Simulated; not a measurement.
# Cd3Zr, a composed functional: a self-consistent calculation at fixed positions

Program: an electronic-structure code (development build), plane waves with its own PAW datasets. The cell matches entry 2106135 of the Crystallography Open Database, at 0.973 times its volume per atom.

## Input

Lengths are in Å, energies in eV and positions fractional. Keys for the starting density, mixing and convergence are left out.

```yaml
crystal:
  lattice:
    - [4.374502, 0.0, 0.0]
    - [0.0, 4.374502, 0.0]
    - [0.0, 0.0, 4.267396]
  atoms:
    - { symbol: Cd, position: [0.0, 0.5, 0.5] }
    - { symbol: Cd, position: [0.5, 0.0, 0.5] }
    - { symbol: Cd, position: [0.5, 0.5, 0.0] }
    - { symbol: Zr, position: [0.0, 0.0, 0.0] }
kpoints:
  mp_grid: { grid: [4, 4, 4], shift: [0.0, 0.0, 0.0] }
magnetization:
  spin_polarized: false
scf:
  occupations: { method: tetrahedron }
  lower_state_search: "off"
hamiltonian:
  pseudopotentials: { kind: paw }
  xc: { exchange: r2scan, correlation: pbe }
basis:
  ecutwfc: 500
```

## Result

- Free energy: -28998.3816 eV per cell, -7249.5954 eV per atom (its zero depends on the PAW datasets)
- Valence electrons: 72
- k-points at the start of the run: 18
- Spin: not polarised

Electrons near each atom are the smooth valence density's integral over a sphere (radii in Å: Cd 1.40, Zr 1.40). The spheres may overlap, only waves up to 11 Å⁻¹ are summed, and the values aren't ionic charges.

| Atom | Electrons |
|---|---|
| Cd 1 | 18.88 |
| Cd 2 | 18.88 |
| Cd 3 | 18.87 |
| Zr 4 | 9.93 |

Long-wave Fourier components of the smooth valence density, as its integral over the cell times exp(-iG·r), in electrons:

| h k l | d, Å | Re | Im |
|---|---|---|---|
| 0 1 0 | 4.375 | -8.01 | 0.00 |
| 1 0 0 | 4.375 | -8.01 | 0.00 |
| 0 0 1 | 4.267 | -8.01 | 0.00 |
| 1 1 0 | 3.093 | -7.75 | 0.00 |
| 1 -1 0 | 3.093 | -7.75 | 0.00 |
| 0 1 1 | 3.055 | -7.74 | 0.00 |
| 0 1 -1 | 3.055 | -7.74 | 0.00 |
| 1 0 1 | 3.055 | -7.74 | 0.00 |
| 1 0 -1 | 3.055 | -7.74 | 0.00 |
| 1 1 1 | 2.505 | 39.6 | 0.00 |
| 1 1 -1 | 2.505 | 39.6 | 0.00 |
| 1 -1 1 | 2.505 | 39.6 | 0.00 |
| 1 -1 -1 | 2.505 | 39.6 | 0.00 |
| 0 2 0 | 2.187 | 34.5 | 0.00 |

This state isn't known to be the ground state.
